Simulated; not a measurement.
# S9, LDA: a self-consistent calculation at fixed positions

Program: an electronic-structure code (development build), plane waves with its own PAW datasets. The cell matches entry 9014401 of the Crystallography Open Database, at 1.028 times its volume per atom.

## Input

Lengths are in Å, energies in eV and positions fractional. Keys for the starting density, mixing and convergence are left out.

```yaml
crystal:
  lattice:
    - [7.15557207, 0.0, 0.0]
    - [-3.57778604, 6.19690689, 0.0]
    - [0.0, 0.0, 4.34235443]
  atoms:
    - { symbol: S, position: [0.7727, 0.3067, 0.6105] }
    - { symbol: S, position: [0.6933, 0.466, 0.27717] }
    - { symbol: S, position: [0.534, 0.2273, 0.94383] }
    - { symbol: S, position: [0.3067, 0.7727, 0.3895] }
    - { symbol: S, position: [0.466, 0.6933, 0.72283] }
    - { symbol: S, position: [0.2273, 0.534, 0.05617] }
    - { symbol: S, position: [0.8755, 0.0, 0.16667] }
    - { symbol: S, position: [0.0, 0.8755, 0.83334] }
    - { symbol: S, position: [0.1245, 0.1245, 0.5] }
kpoints:
  mp_grid: { grid: [3, 3, 4], shift: [0.0, 0.0, 0.5] }
magnetization:
  spin_polarized: false
scf:
  occupations: { method: fermi_dirac }
  lower_state_search: "off"
hamiltonian:
  pseudopotentials: { kind: paw }
  xc: lda
basis:
  ecutwfc: 420
```

## Result

- Free energy: -7825.2134 eV per cell, -869.4682 eV per atom (its zero depends on the PAW datasets)
- Energy extrapolated to zero smearing: -7825.2133 eV per cell
- Valence electrons: 54
- k-points at the start of the run: 8
- Spin: not polarised

Electrons near each atom are the smooth valence density's integral over a sphere (radii in Å: S 1.32). The spheres may overlap, only waves up to 11 Å⁻¹ are summed, and the values aren't ionic charges.

| Atom | Electrons |
|---|---|
| S 1 | 5.42 |
| S 2 | 5.42 |
| S 3 | 5.42 |
| S 4 | 5.42 |
| S 5 | 5.42 |
| S 6 | 5.42 |
| S 7 | 5.37 |
| S 8 | 5.37 |
| S 9 | 5.37 |

Long-wave Fourier components of the smooth valence density, as its integral over the cell times exp(-iG·r), in electrons:

| h k l | d, Å | Re | Im |
|---|---|---|---|
| 0 1 0 | 6.197 | 0.22 | 0.00 |
| 1 0 0 | 6.197 | 0.22 | 0.00 |
| 1 -1 0 | 6.197 | 0.22 | 0.00 |
| 1 1 0 | 3.578 | 14.2 | -0.69 |
| 1 -2 0 | 3.578 | 14.2 | -0.69 |
| 2 -1 0 | 3.578 | 14.2 | 0.69 |
| 0 1 1 | 3.556 | -1.05 | 1.81 |
| 0 1 -1 | 3.556 | -0.46 | -0.79 |
| 1 0 1 | 3.556 | -0.46 | -0.79 |
| 1 0 -1 | 3.556 | -1.05 | 1.81 |
| 1 -1 1 | 3.556 | 2.09 | 0.00 |
| 1 -1 -1 | 3.556 | 0.92 | 0.00 |
| 0 2 0 | 3.099 | -1.47 | 0.00 |
| 2 0 0 | 3.099 | -1.47 | 0.00 |

This state isn't known to be the ground state.
